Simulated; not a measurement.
# Hf2Si2Te2Lu3Zn3, r2SCAN: a self-consistent calculation at fixed positions

Program: an electronic-structure code (development build), plane waves with its own PAW datasets. The cell is a stack of two films. It was generated, and needn't be a real material.

## Input

Lengths are in Å, energies in eV and positions fractional. Keys for the starting density, mixing and convergence are left out.

```yaml
crystal:
  lattice:
    - [3.546306, 0.002997, -0.027967]
    - [0.002997, 3.561014, -0.007159]
    - [-0.162025, -0.041477, 20.242938]
  atoms:
    - { symbol: Hf, position: [0.585408, 0.269849, 0.352464] }
    - { symbol: Hf, position: [0.096867, 0.718817, 0.139109] }
    - { symbol: Si, position: [0.049916, 0.221194, 0.247499] }
    - { symbol: Si, position: [0.584524, 0.70433, 0.245916] }
    - { symbol: Te, position: [0.60746, 0.186845, 0.071986] }
    - { symbol: Te, position: [0.051959, 0.751641, 0.422387] }
    - { symbol: Lu, position: [0.495719, 0.35388, 0.530964] }
    - { symbol: Lu, position: [0.507627, 0.359808, 0.698576] }
    - { symbol: Lu, position: [0.527885, 0.370253, 0.84766] }
    - { symbol: Zn, position: [0.028118, 0.821914, 0.615278] }
    - { symbol: Zn, position: [0.018589, 0.836828, 0.770524] }
    - { symbol: Zn, position: [0.994013, 0.847297, 0.930574] }
kpoints:
  mp_grid: { grid: [5, 5, 1], shift: [0.5, 0.0, 0.5] }
magnetization:
  spin_polarized: false
scf:
  occupations: { method: gaussian, width: 0.0171 }
  lower_state_search: "off"
hamiltonian:
  pseudopotentials: { kind: paw }
  xc: r2scan
basis:
  ecutwfc: 500
```

## Result

- Free energy: -100946.9502 eV per cell, -8412.2458 eV per atom (its zero depends on the PAW datasets)
- Energy extrapolated to zero smearing: -100946.9481 eV per cell
- Valence electrons: 203
- k-points at the start of the run: 13
- Spin: not polarised

Electrons near each atom are the smooth valence density's integral over a sphere (radii in Å: Hf 1.40, Si 1.40, Te 1.40, Lu 1.40, Zn 1.40). The spheres may overlap, only waves up to 11 Å⁻¹ are summed, and the values aren't ionic charges.

| Atom | Electrons |
|---|---|
| Hf 1 | 24.12 |
| Hf 2 | 24.07 |
| Si 3 | 3.65 |
| Si 4 | 3.67 |
| Te 5 | 14.34 |
| Te 6 | 14.38 |
| Lu 7 | 22.83 |
| Lu 8 | 22.90 |
| Lu 9 | 22.87 |
| Zn 10 | 11.34 |
| Zn 11 | 11.48 |
| Zn 12 | 11.04 |

Long-wave Fourier components of the smooth valence density, as its integral over the cell times exp(-iG·r), in electrons:

| h k l | d, Å | Re | Im |
|---|---|---|---|
| 0 0 1 | 20.241 | -13.0 | 10.8 |
| 0 0 2 | 10.120 | -8.14 | -0.93 |
| 0 0 3 | 6.747 | -14.5 | -26.4 |
| 0 0 4 | 5.060 | -40.4 | -9.80 |
| 0 0 5 | 4.048 | -23.9 | 26.2 |
| 0 1 0 | 3.561 | -24.2 | -18.8 |
| 1 0 0 | 3.546 | -27.3 | 3.81 |
| 0 1 -1 | 3.510 | 1.62 | 29.1 |
| 0 1 1 | 3.505 | 23.4 | 6.72 |
| 1 0 -1 | 3.502 | 20.0 | 17.1 |
| 1 0 1 | 3.483 | 19.3 | -17.7 |
| 0 0 6 | 3.373 | 13.0 | -22.7 |
| 0 1 -2 | 3.363 | -12.3 | 3.51 |
| 1 0 -2 | 3.363 | 20.0 | 14.5 |

This state isn't known to be the ground state.
